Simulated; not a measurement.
# RbZn4As3, PBE: a self-consistent calculation at fixed positions

Program: an electronic-structure code (development build), plane waves with its own PAW datasets. The cell is strained, with displaced atoms. It was generated, and needn't be a real material.

## Input

Lengths are in Å, energies in eV and positions fractional. Keys for the starting density, mixing and convergence are left out.

```yaml
crystal:
  lattice:
    - [4.247322, -0.03246, -0.049516]
    - [-0.03246, 4.181054, 0.081295]
    - [-0.122918, 0.201805, 10.449685]
  atoms:
    - { symbol: Rb, position: [0.975072, 0.951077, 0.522755] }
    - { symbol: Zn, position: [0.914143, 0.546233, 0.166175] }
    - { symbol: Zn, position: [0.574023, 0.996977, 0.171501] }
    - { symbol: Zn, position: [0.954885, 0.485421, 0.849828] }
    - { symbol: Zn, position: [0.484715, 0.937856, 0.859167] }
    - { symbol: As, position: [0.519078, 0.55721, 0.301579] }
    - { symbol: As, position: [0.527558, 0.584873, 0.692668] }
    - { symbol: As, position: [0.036045, 0.986598, 0.980011] }
kpoints:
  mp_grid: { grid: [4, 4, 2], shift: [0.0, 0.5, 0.5] }
magnetization:
  spin_polarized: false
scf:
  occupations: { method: fermi_dirac }
  lower_state_search: "off"
hamiltonian:
  pseudopotentials: { kind: paw }
  xc: pbe
basis:
  ecutwfc: 420
```

## Result

- Free energy: -31112.1143 eV per cell, -3889.0143 eV per atom (its zero depends on the PAW datasets)
- Energy extrapolated to zero smearing: -31112.0964 eV per cell
- Valence electrons: 102
- k-points at the start of the run: 16
- Spin: not polarised

Electrons near each atom are the smooth valence density's integral over a sphere (radii in Å: Rb 1.40, Zn 1.40, As 1.40). The spheres may overlap, only waves up to 11 Å⁻¹ are summed, and the values aren't ionic charges.

| Atom | Electrons |
|---|---|
| Rb 1 | 7.47 |
| Zn 2 | 11.37 |
| Zn 3 | 11.34 |
| Zn 4 | 11.29 |
| Zn 5 | 11.40 |
| As 6 | 14.22 |
| As 7 | 14.11 |
| As 8 | 14.21 |

Long-wave Fourier components of the smooth valence density, as its integral over the cell times exp(-iG·r), in electrons:

| h k l | d, Å | Re | Im |
|---|---|---|---|
| 0 0 1 | 10.442 | 21.8 | 1.01 |
| 0 0 2 | 5.221 | -17.5 | 2.93 |
| 1 0 0 | 4.246 | -7.21 | 13.0 |
| 0 1 0 | 4.178 | -4.52 | 19.0 |
| 1 0 -1 | 3.965 | 6.99 | -2.09 |
| 0 1 1 | 3.932 | 11.8 | 0.94 |
| 1 0 1 | 3.902 | 19.3 | 3.69 |
| 0 1 -1 | 3.829 | 14.8 | -2.58 |
| 0 0 3 | 3.481 | -10.0 | 14.9 |
| 1 0 -2 | 3.332 | 23.9 | -10.5 |
| 0 1 2 | 3.325 | 31.4 | -5.63 |
| 1 0 2 | 3.258 | 37.3 | -7.72 |
| 0 1 -2 | 3.203 | 28.1 | -7.61 |
| 1 -1 0 | 3.000 | 3.62 | 0.79 |

This state isn't known to be the ground state.
